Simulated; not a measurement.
# Te4Pb4Mn2, PBE: a self-consistent calculation at fixed positions

Program: an electronic-structure code (development build), plane waves with its own PAW datasets. The cell is a known structure type with other elements put in, at an estimated volume. It was generated, and needn't be a real material.

## Input

Lengths are in Å, energies in eV and positions fractional. Keys for the starting density, mixing and convergence are left out.

```yaml
crystal:
  lattice:
    - [0.0, 0.0, 6.567659]
    - [7.197576, 0.0, 0.0]
    - [3.598788, 6.839434, -3.28383]
  atoms:
    - { symbol: Te, position: [0.8948, 0.2984, 0.7896] }
    - { symbol: Te, position: [0.1052, 0.7016, 0.2104] }
    - { symbol: Te, position: [0.6052, 0.088, 0.2104] }
    - { symbol: Te, position: [0.3948, 0.912, 0.7896] }
    - { symbol: Pb, position: [0.1451, 0.1845, 0.2902] }
    - { symbol: Pb, position: [0.8549, 0.8155, 0.7098] }
    - { symbol: Pb, position: [0.3549, 0.4747, 0.7098] }
    - { symbol: Pb, position: [0.6451, 0.5253, 0.2902] }
    - { symbol: Mn, position: [0.25, 0.0, 0.0] }
    - { symbol: Mn, position: [0.75, 0.0, 0.0] }
kpoints:
  mp_grid: { grid: [3, 3, 3], shift: [0.0, 0.0, 0.0] }
magnetization:
  spin_polarized: false
scf:
  occupations: { method: fermi_dirac }
  lower_state_search: "off"
hamiltonian:
  pseudopotentials: { kind: paw }
  xc: pbe
basis:
  ecutwfc: 420
```

## Result

- Free energy: -83341.3942 eV per cell, -8334.1394 eV per atom (its zero depends on the PAW datasets)
- Energy extrapolated to zero smearing: -83341.2056 eV per cell
- Valence electrons: 150
- k-points at the start of the run: 8
- Spin: not polarised

Electrons near each atom are the smooth valence density's integral over a sphere (radii in Å: Te 1.40, Pb 1.40, Mn 1.40). The spheres may overlap, only waves up to 11 Å⁻¹ are summed, and the values aren't ionic charges.

| Atom | Electrons |
|---|---|
| Te 1 | 14.11 |
| Te 2 | 14.11 |
| Te 3 | 14.11 |
| Te 4 | 14.11 |
| Pb 5 | 11.83 |
| Pb 6 | 11.83 |
| Pb 7 | 11.83 |
| Pb 8 | 11.83 |
| Mn 9 | 14.48 |
| Mn 10 | 14.48 |

Long-wave Fourier components of the smooth valence density, as its integral over the cell times exp(-iG·r), in electrons:

| h k l | d, Å | Re | Im |
|---|---|---|---|
| 0 0 1 | 6.839 | 29.7 | 0.00 |
| 0 1 0 | 6.370 | 28.9 | 0.00 |
| 0 1 1 | 6.370 | 28.9 | 0.00 |
| 1 1 1 | 3.957 | 9.75 | 0.00 |
| 1 1 -1 | 3.957 | -9.75 | 0.00 |
| 1 -1 0 | 3.957 | -9.75 | 0.00 |
| 1 -1 -2 | 3.957 | 9.75 | 0.00 |
| 0 1 2 | 3.852 | 33.6 | 0.00 |
| 0 1 -1 | 3.852 | 33.6 | 0.00 |
| 0 2 1 | 3.599 | -28.5 | 0.00 |
| 0 0 2 | 3.420 | -43.7 | 0.00 |
| 2 0 -1 | 3.284 | 50.7 | 0.00 |
| 0 2 0 | 3.185 | 18.5 | 0.00 |
| 0 2 2 | 3.185 | 18.5 | 0.00 |

This state isn't known to be the ground state.
